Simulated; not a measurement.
# N11CaZr2Ag, r2SCAN: a self-consistent calculation at fixed positions

Program: an electronic-structure code (development build), plane waves with its own PAW datasets. The cell is a known structure type with other elements put in, at an estimated volume. It was generated, and needn't be a real material.

## Input

Lengths are in Å, energies in eV and positions fractional. Keys for the starting density, mixing and convergence are left out.

```yaml
crystal:
  lattice:
    - [7.516943, 0.0, 0.0]
    - [-0.632544, 5.450241, 0.0]
    - [-2.064787, -1.813529, 4.895245]
  atoms:
    - { symbol: "N", position: [0.3462, 0.7313, 0.6012] }
    - { symbol: "N", position: [0.6538, 0.2687, 0.3988] }
    - { symbol: "N", position: [0.0108, 0.3366, 0.3448] }
    - { symbol: "N", position: [0.9892, 0.6634, 0.6552] }
    - { symbol: Ca, position: [0.0, 0.0, 0.0] }
    - { symbol: "N", position: [0.5, 0.5, 0.0] }
    - { symbol: "N", position: [0.3136, 0.222, 0.519] }
    - { symbol: "N", position: [0.6864, 0.778, 0.481] }
    - { symbol: Zr, position: [0.2311, 0.5042, 0.7359] }
    - { symbol: Zr, position: [0.7689, 0.4958, 0.2641] }
    - { symbol: "N", position: [0.1106, 0.2627, 0.8416] }
    - { symbol: "N", position: [0.8894, 0.7373, 0.1584] }
    - { symbol: "N", position: [0.7144, 0.204, 0.9431] }
    - { symbol: "N", position: [0.2856, 0.796, 0.0569] }
    - { symbol: Ag, position: [0.5, 0.0, 0.5] }
kpoints:
  mp_grid: { grid: [3, 4, 4], shift: [0.0, 0.0, 0.0] }
magnetization:
  spin_polarized: false
scf:
  occupations: { method: fermi_dirac, width: 0.0276 }
  lower_state_search: "off"
hamiltonian:
  pseudopotentials: { kind: paw }
  xc: r2scan
basis:
  ecutwfc: 500
```

## Result

- Free energy: -22013.4010 eV per cell, -1467.5601 eV per atom (its zero depends on the PAW datasets)
- Energy extrapolated to zero smearing: -22013.3800 eV per cell
- Valence electrons: 108
- k-points at the start of the run: 26
- Spin: not polarised

Electrons near each atom are the smooth valence density's integral over a sphere (radii in Å: N 1.02, Ca 1.40, Zr 1.40, Ag 1.40). The spheres may overlap, only waves up to 11 Å⁻¹ are summed, and the values aren't ionic charges.

| Atom | Electrons |
|---|---|
| N 1 | 4.56 |
| N 2 | 4.56 |
| N 3 | 4.63 |
| N 4 | 4.63 |
| Ca 5 | 8.92 |
| N 6 | 4.55 |
| N 7 | 4.59 |
| N 8 | 4.59 |
| Zr 9 | 11.86 |
| Zr 10 | 11.86 |
| N 11 | 4.63 |
| N 12 | 4.63 |
| N 13 | 4.57 |
| N 14 | 4.57 |
| Ag 15 | 18.55 |

Long-wave Fourier components of the smooth valence density, as its integral over the cell times exp(-iG·r), in electrons:

| h k l | d, Å | Re | Im |
|---|---|---|---|
| 1 0 0 | 6.779 | -5.32 | 0.00 |
| 1 0 -1 | 5.115 | -0.74 | 0.00 |
| 0 1 0 | 5.111 | -0.82 | 0.00 |
| 0 0 1 | 4.895 | -12.9 | 0.00 |
| 1 -1 0 | 4.664 | -13.0 | 0.00 |
| 0 1 -1 | 4.375 | -6.55 | 0.00 |
| 1 1 -1 | 3.990 | 48.7 | 0.00 |
| 1 1 0 | 3.673 | -8.81 | 0.00 |
| 2 0 -1 | 3.575 | -9.97 | 0.00 |
| 1 -1 1 | 3.426 | 3.48 | 0.00 |
| 2 0 0 | 3.390 | 4.38 | 0.00 |
| 1 0 1 | 3.357 | 37.9 | 0.00 |
| 1 -1 -1 | 3.329 | 34.2 | 0.00 |
| 2 -1 0 | 3.208 | 34.0 | 0.00 |

This state isn't known to be the ground state.
